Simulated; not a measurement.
# Bi2Cr4S8, a composed functional: a self-consistent calculation at fixed positions

Program: an electronic-structure code (development build), plane waves with its own PAW datasets. The cell is a known structure type with other elements put in, at an estimated volume. It was generated, and needn't be a real material.

## Input

Lengths are in Å, energies in eV and positions fractional. Keys for the starting density, mixing and convergence are left out.

```yaml
crystal:
  lattice:
    - [0.0, 5.289494, 5.289494]
    - [5.289494, 0.0, 5.289494]
    - [5.289494, 5.289494, 0.0]
  atoms:
    - { symbol: Bi, position: [0.125, 0.125, 0.125] }
    - { symbol: Bi, position: [0.875, 0.875, 0.875] }
    - { symbol: Cr, position: [0.5, 0.5, 0.5] }
    - { symbol: Cr, position: [0.0, 0.5, 0.5] }
    - { symbol: Cr, position: [0.5, 0.5, 0.0] }
    - { symbol: Cr, position: [0.5, 0.0, 0.5] }
    - { symbol: S, position: [0.25958, 0.25958, 0.25958] }
    - { symbol: S, position: [0.27874, 0.74042, 0.74042] }
    - { symbol: S, position: [0.25958, 0.25958, 0.72126] }
    - { symbol: S, position: [0.74042, 0.27874, 0.74042] }
    - { symbol: S, position: [0.72126, 0.25958, 0.25958] }
    - { symbol: S, position: [0.74042, 0.74042, 0.74042] }
    - { symbol: S, position: [0.25958, 0.72126, 0.25958] }
    - { symbol: S, position: [0.74042, 0.74042, 0.27874] }
kpoints:
  mp_grid: { grid: [3, 3, 3], shift: [0.0, 0.0, 0.0] }
magnetization:
  spin_polarized: false
scf:
  occupations: { method: gaussian, width: 0.0691 }
  lower_state_search: "off"
hamiltonian:
  pseudopotentials: { kind: paw }
  xc: { exchange: r2scan, correlation: pbe }
basis:
  ecutwfc: 500
```

## Result

- Free energy: -45593.5313 eV per cell, -3256.6808 eV per atom (its zero depends on the PAW datasets)
- Energy extrapolated to zero smearing: -45593.4942 eV per cell
- Valence electrons: 134
- k-points at the start of the run: 4
- Spin: not polarised

Electrons near each atom are the smooth valence density's integral over a sphere (radii in Å: Bi 1.40, Cr 1.40, S 1.32). The spheres may overlap, only waves up to 11 Å⁻¹ are summed, and the values aren't ionic charges.

| Atom | Electrons |
|---|---|
| Bi 1 | 12.94 |
| Bi 2 | 12.94 |
| Cr 3 | 12.99 |
| Cr 4 | 12.99 |
| Cr 5 | 12.99 |
| Cr 6 | 12.99 |
| S 7 | 5.43 |
| S 8 | 5.43 |
| S 9 | 5.43 |
| S 10 | 5.43 |
| S 11 | 5.43 |
| S 12 | 5.43 |
| S 13 | 5.43 |
| S 14 | 5.43 |

Long-wave Fourier components of the smooth valence density, as its integral over the cell times exp(-iG·r), in electrons:

| h k l | d, Å | Re | Im |
|---|---|---|---|
| 0 1 0 | 6.108 | -11.0 | 0.00 |
| 1 0 0 | 6.108 | -11.0 | 0.00 |
| 1 1 1 | 6.108 | 11.0 | 0.00 |
| 0 0 1 | 6.108 | -11.0 | 0.00 |
| 1 2 1 | 3.740 | -19.3 | 0.00 |
| 2 1 1 | 3.740 | -19.3 | 0.00 |
| 0 1 -1 | 3.740 | 19.3 | 0.00 |
| 1 0 -1 | 3.740 | 19.3 | 0.00 |
| 1 1 2 | 3.740 | -19.3 | 0.00 |
| 1 -1 0 | 3.740 | 19.3 | 0.00 |
| 1 2 2 | 3.190 | -30.5 | 0.00 |
| 2 1 2 | 3.190 | -30.5 | 0.00 |
| 0 1 2 | 3.190 | -30.5 | 0.00 |
| 0 2 1 | 3.190 | -30.5 | 0.00 |

This state isn't known to be the ground state.
